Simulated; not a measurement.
# GaNi2Sn2, PBE: a self-consistent calculation at fixed positions

Program: an electronic-structure code (development build), plane waves with its own PAW datasets. The cell is a known structure type with other elements put in, then strained and with its atoms displaced. It was generated, and needn't be a real material.

## Input

Lengths are in Å, energies in eV and positions fractional. Keys for the starting density, mixing and convergence are left out.

```yaml
crystal:
  lattice:
    - [0.034506, 4.115663, -0.009799]
    - [4.220284, 0.034506, -0.020715]
    - [2.151195, 2.086342, -4.974771]
  atoms:
    - { symbol: Ga, position: [0.979372, 0.993782, 0.012628] }
    - { symbol: Ni, position: [0.766269, 0.260578, 0.500264] }
    - { symbol: Ni, position: [0.245172, 0.759708, 0.511549] }
    - { symbol: Sn, position: [0.381628, 0.385859, 0.241375] }
    - { symbol: Sn, position: [0.602723, 0.614818, 0.775726] }
kpoints:
  mp_grid: { grid: [5, 5, 4], shift: [0.0, 0.0, 0.5] }
magnetization:
  spin_polarized: false
scf:
  occupations: { method: fermi_dirac }
  lower_state_search: "off"
hamiltonian:
  pseudopotentials: { kind: paw }
  xc: pbe
basis:
  ecutwfc: 420
```

## Result

- Free energy: -27508.5128 eV per cell, -5501.7026 eV per atom (its zero depends on the PAW datasets)
- Energy extrapolated to zero smearing: -27508.4728 eV per cell
- Valence electrons: 77
- k-points at the start of the run: 50
- Spin: not polarised

Electrons near each atom are the smooth valence density's integral over a sphere (radii in Å: Ga 1.40, Ni 1.38, Sn 1.40). The spheres may overlap, only waves up to 11 Å⁻¹ are summed, and the values aren't ionic charges.

| Atom | Electrons |
|---|---|
| Ga 1 | 11.78 |
| Ni 2 | 17.82 |
| Ni 3 | 17.82 |
| Sn 4 | 12.84 |
| Sn 5 | 12.81 |

Long-wave Fourier components of the smooth valence density, as its integral over the cell times exp(-iG·r), in electrons:

| h k l | d, Å | Re | Im |
|---|---|---|---|
| 0 0 1 | 4.959 | -18.7 | 0.19 |
| 0 1 1 | 3.897 | -5.27 | 0.50 |
| 0 1 0 | 3.869 | -4.67 | 0.43 |
| 1 0 1 | 3.807 | -4.77 | 0.64 |
| 1 0 0 | 3.795 | -2.85 | 0.50 |
| 1 1 1 | 2.971 | -1.73 | 4.41 |
| 1 -1 0 | 2.922 | -2.03 | 0.88 |
| 0 1 2 | 2.615 | 18.4 | -2.15 |
| 0 1 -1 | 2.590 | 17.3 | 1.37 |
| 1 0 2 | 2.583 | 16.8 | -0.72 |
| 1 0 -1 | 2.572 | 13.2 | 2.51 |
| 1 1 2 | 2.560 | 33.7 | -4.32 |
| 1 1 0 | 2.537 | 34.9 | -1.02 |
| 1 -1 -1 | 2.521 | 34.5 | 3.16 |

This state isn't known to be the ground state.
